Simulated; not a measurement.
# Ce2Si2Re2, PBE +U with spin-orbit coupling: a self-consistent calculation at fixed positions

Program: an electronic-structure code (development build), plane waves with its own PAW datasets. The cell is a known structure type with other elements put in, then strained and with its atoms displaced. It was generated, and needn't be a real material.

## Input

Lengths are in Å, energies in eV and positions fractional. Keys for the starting density, mixing and convergence are left out.

```yaml
crystal:
  lattice:
    - [4.225764, 0.032173, 0.020981]
    - [0.032173, 4.201492, -0.082264]
    - [0.035026, -0.137331, 6.933174]
  atoms:
    - { symbol: Ce, position: [0.27719, 0.156076, 0.646661] }
    - { symbol: Ce, position: [0.802044, 0.768798, 0.320498] }
    - { symbol: Si, position: [0.284654, 0.238625, 0.185599] }
    - { symbol: Si, position: [0.784763, 0.787199, 0.820651] }
    - { symbol: Re, position: [0.659301, 0.223458, 0.013493] }
    - { symbol: Re, position: [0.244659, 0.747621, 0.04103] }
kpoints:
  mp_grid: { grid: [4, 4, 3], shift: [0.5, 0.5, 0.5] }
magnetization:
  noncollinear: true
  spin_orbit: true
scf:
  occupations: { method: gaussian, width: 0.2552 }
hamiltonian:
  pseudopotentials: { kind: paw_fr }
  xc: pbe
  hubbard:
    projectors: all-electron-ortho-atomic
    sites: [{ species: Re, l: d, u: 5.78, j: 0.54 }]
    double_counting: amf
basis:
  ecutwfc: 420
```

## Result

- Free energy: -36223.9263 eV per cell, -6037.3210 eV per atom (its zero depends on the PAW datasets)
- Energy extrapolated to zero smearing: -36223.7424 eV per cell
- Valence electrons: 62
- k-points at the start of the run: 24
- Spin: spinor wavefunctions, with every site's spin moment under 0.01 μB

Electrons near each atom are the smooth valence density's integral over a sphere (radii in Å: Ce 1.40, Si 1.40, Re 1.40). The spheres may overlap, only waves up to 11 Å⁻¹ are summed, and the values aren't ionic charges.

| Atom | Electrons |
|---|---|
| Ce 1 | 9.38 |
| Ce 2 | 9.57 |
| Si 3 | 4.90 |
| Si 4 | 3.77 |
| Re 5 | 14.24 |
| Re 6 | 14.05 |

Eigenvalues of the Hubbard occupation matrices (spin and orbital together):

- Re 5 5d: 0.37 0.37 0.54 0.54 0.59 0.59 0.78 0.78 0.81 0.81
- Re 6 5d: 0.45 0.45 0.52 0.52 0.57 0.57 0.74 0.74 0.76 0.76

Long-wave Fourier components of the smooth valence density, as its integral over the cell times exp(-iG·r), in electrons:

| h k l | d, Å | Re | Im |
|---|---|---|---|
| 0 0 1 | 6.929 | 18.7 | -5.67 |
| 1 0 0 | 4.225 | -4.48 | -1.97 |
| 0 1 0 | 4.199 | 7.19 | 1.30 |
| 0 1 -1 | 3.655 | -8.70 | -1.90 |
| 1 0 1 | 3.624 | -0.22 | -1.61 |
| 1 0 -1 | 3.591 | -10.2 | 1.44 |
| 0 1 1 | 3.530 | 7.31 | 2.43 |
| 0 0 2 | 3.464 | 10.1 | -7.36 |
| 1 1 0 | 3.002 | 4.00 | 6.91 |
| 1 -1 0 | 2.955 | -5.98 | -7.70 |
| 1 1 -1 | 2.776 | 12.7 | 7.95 |
| 1 -1 1 | 2.753 | -16.0 | -0.02 |
| 1 1 1 | 2.734 | 18.6 | 3.96 |
| 0 1 -2 | 2.726 | 4.71 | -0.52 |

A later search on this cell and these settings reached a state 15 meV per atom lower, so the state above isn't the ground state. An open f shell has many self-consistent states, and a run often ends in a higher one.
